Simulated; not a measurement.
# Rh2Bi2, PBE: a self-consistent calculation at fixed positions

Program: an electronic-structure code (development build), plane waves with its own PAW datasets. The cell is a known structure type with other elements put in, then strained and with its atoms displaced. It was generated, and needn't be a real material.

## Input

Lengths are in Å, energies in eV and positions fractional. Keys for the starting density, mixing and convergence are left out.

```yaml
crystal:
  lattice:
    - [4.524265, -0.002059, -0.004414]
    - [-0.002059, 4.539765, 0.005117]
    - [-0.003285, 0.003807, 3.379872]
  atoms:
    - { symbol: Rh, position: [0.007768, 0.500959, 0.503016] }
    - { symbol: Rh, position: [0.50558, 0.002657, 0.488343] }
    - { symbol: Bi, position: [0.000461, 0.988905, 0.999659] }
    - { symbol: Bi, position: [0.504219, 0.509822, 0.002247] }
kpoints:
  mp_grid: { grid: [4, 4, 5], shift: [0.5, 0.0, 0.0] }
magnetization:
  spin_polarized: false
scf:
  occupations: { method: fermi_dirac }
  lower_state_search: "off"
hamiltonian:
  pseudopotentials: { kind: paw }
  xc: pbe
basis:
  ecutwfc: 420
```

## Result

- Free energy: -37597.8235 eV per cell, -9399.4559 eV per atom (its zero depends on the PAW datasets)
- Energy extrapolated to zero smearing: -37597.7691 eV per cell
- Valence electrons: 64
- k-points at the start of the run: 40
- Spin: not polarised

Electrons near each atom are the smooth valence density's integral over a sphere (radii in Å: Rh 1.40, Bi 1.40). The spheres may overlap, only waves up to 11 Å⁻¹ are summed, and the values aren't ionic charges.

| Atom | Electrons |
|---|---|
| Rh 1 | 16.42 |
| Rh 2 | 16.42 |
| Bi 3 | 13.08 |
| Bi 4 | 13.07 |

Long-wave Fourier components of the smooth valence density, as its integral over the cell times exp(-iG·r), in electrons:

| h k l | d, Å | Re | Im |
|---|---|---|---|
| 0 1 0 | 4.540 | -0.01 | 1.30 |
| 1 0 0 | 4.524 | 0.00 | 0.07 |
| 0 0 1 | 3.380 | -5.84 | -0.75 |
| 1 -1 0 | 3.206 | -5.85 | 0.38 |
| 1 1 0 | 3.203 | -5.86 | 1.04 |
| 0 1 1 | 2.714 | 0.02 | 0.21 |
| 1 0 -1 | 2.710 | -0.05 | -0.73 |
| 0 1 -1 | 2.708 | 0.03 | 1.81 |
| 1 0 1 | 2.705 | 0.02 | 1.33 |
| 1 -1 -1 | 2.329 | 27.9 | -1.11 |
| 1 1 1 | 2.325 | 27.8 | -0.62 |
| 1 1 -1 | 2.325 | 27.7 | -1.39 |
| 1 -1 1 | 2.323 | 27.7 | -0.33 |
| 0 2 0 | 2.270 | 26.8 | -0.28 |

This state isn't known to be the ground state.
